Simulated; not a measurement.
# Fe2Si4Er4, r2SCAN: a self-consistent calculation at fixed positions

Program: an electronic-structure code (development build), plane waves with its own PAW datasets. The cell is strained, with displaced atoms. It was generated, and needn't be a real material.

## Input

Lengths are in Å, energies in eV and positions fractional. Keys for the starting density, mixing and convergence are left out.

```yaml
crystal:
  lattice:
    - [-0.0011, 4.22779, -0.000198]
    - [5.3412, -2.115283, -0.000372]
    - [-0.493938, 2.11444, -8.905042]
  atoms:
    - { symbol: Fe, position: [0.240493, 0.912947, 0.37918] }
    - { symbol: Fe, position: [0.684612, 0.084678, 0.659461] }
    - { symbol: Si, position: [0.292889, 0.295642, 0.573112] }
    - { symbol: Si, position: [0.644158, 0.739294, 0.432203] }
    - { symbol: Si, position: [0.480584, 0.855573, 0.875882] }
    - { symbol: Si, position: [0.497878, 0.12653, 0.101989] }
    - { symbol: Er, position: [0.9895, 0.690248, 0.67239] }
    - { symbol: Er, position: [0.972807, 0.336298, 0.333722] }
    - { symbol: Er, position: [0.190395, 0.288369, 0.892652] }
    - { symbol: Er, position: [0.820678, 0.70313, 0.11858] }
kpoints:
  mp_grid: { grid: [5, 4, 2], shift: [0.0, 0.0, 0.0] }
magnetization:
  spin_polarized: false
scf:
  occupations: { method: fermi_dirac, width: 0.0665 }
  lower_state_search: standard
hamiltonian:
  pseudopotentials: { kind: paw }
  xc: r2scan
basis:
  ecutwfc: 500
```

## Result

- Free energy: -59917.9238 eV per cell, -5991.7924 eV per atom (its zero depends on the PAW datasets)
- Energy extrapolated to zero smearing: -59917.4645 eV per cell
- Valence electrons: 136
- k-points at the start of the run: 22
- Spin: not polarised

Electrons near each atom are the smooth valence density's integral over a sphere (radii in Å: Fe 1.40, Si 1.40, Er 1.40). The spheres may overlap, only waves up to 11 Å⁻¹ are summed, and the values aren't ionic charges.

| Atom | Electrons |
|---|---|
| Fe 1 | 15.70 |
| Fe 2 | 15.70 |
| Si 3 | 3.39 |
| Si 4 | 3.50 |
| Si 5 | 3.50 |
| Si 6 | 3.35 |
| Er 7 | 20.02 |
| Er 8 | 19.96 |
| Er 9 | 19.98 |
| Er 10 | 19.97 |

Long-wave Fourier components of the smooth valence density, as its integral over the cell times exp(-iG·r), in electrons:

| h k l | d, Å | Re | Im |
|---|---|---|---|
| 0 0 1 | 8.905 | -9.14 | 2.14 |
| 0 1 0 | 5.332 | 0.73 | 1.62 |
| 0 1 -1 | 4.691 | -16.2 | -7.50 |
| 0 1 1 | 4.468 | -6.17 | 2.01 |
| 0 0 2 | 4.452 | -14.9 | 1.61 |
| 1 -1 1 | 3.855 | 28.1 | 3.88 |
| 1 0 0 | 3.854 | 36.5 | 1.80 |
| 1 -1 0 | 3.822 | -5.87 | -7.66 |
| 1 0 1 | 3.821 | -1.21 | -5.29 |
| 0 1 -2 | 3.515 | -35.2 | -0.59 |
| 0 1 2 | 3.329 | 38.5 | -1.27 |
| 1 -1 2 | 3.309 | -10.3 | -0.80 |
| 1 0 -1 | 3.308 | -7.83 | 5.18 |
| 1 -1 -1 | 3.247 | 34.8 | 3.08 |

This state isn't known to be the ground state.
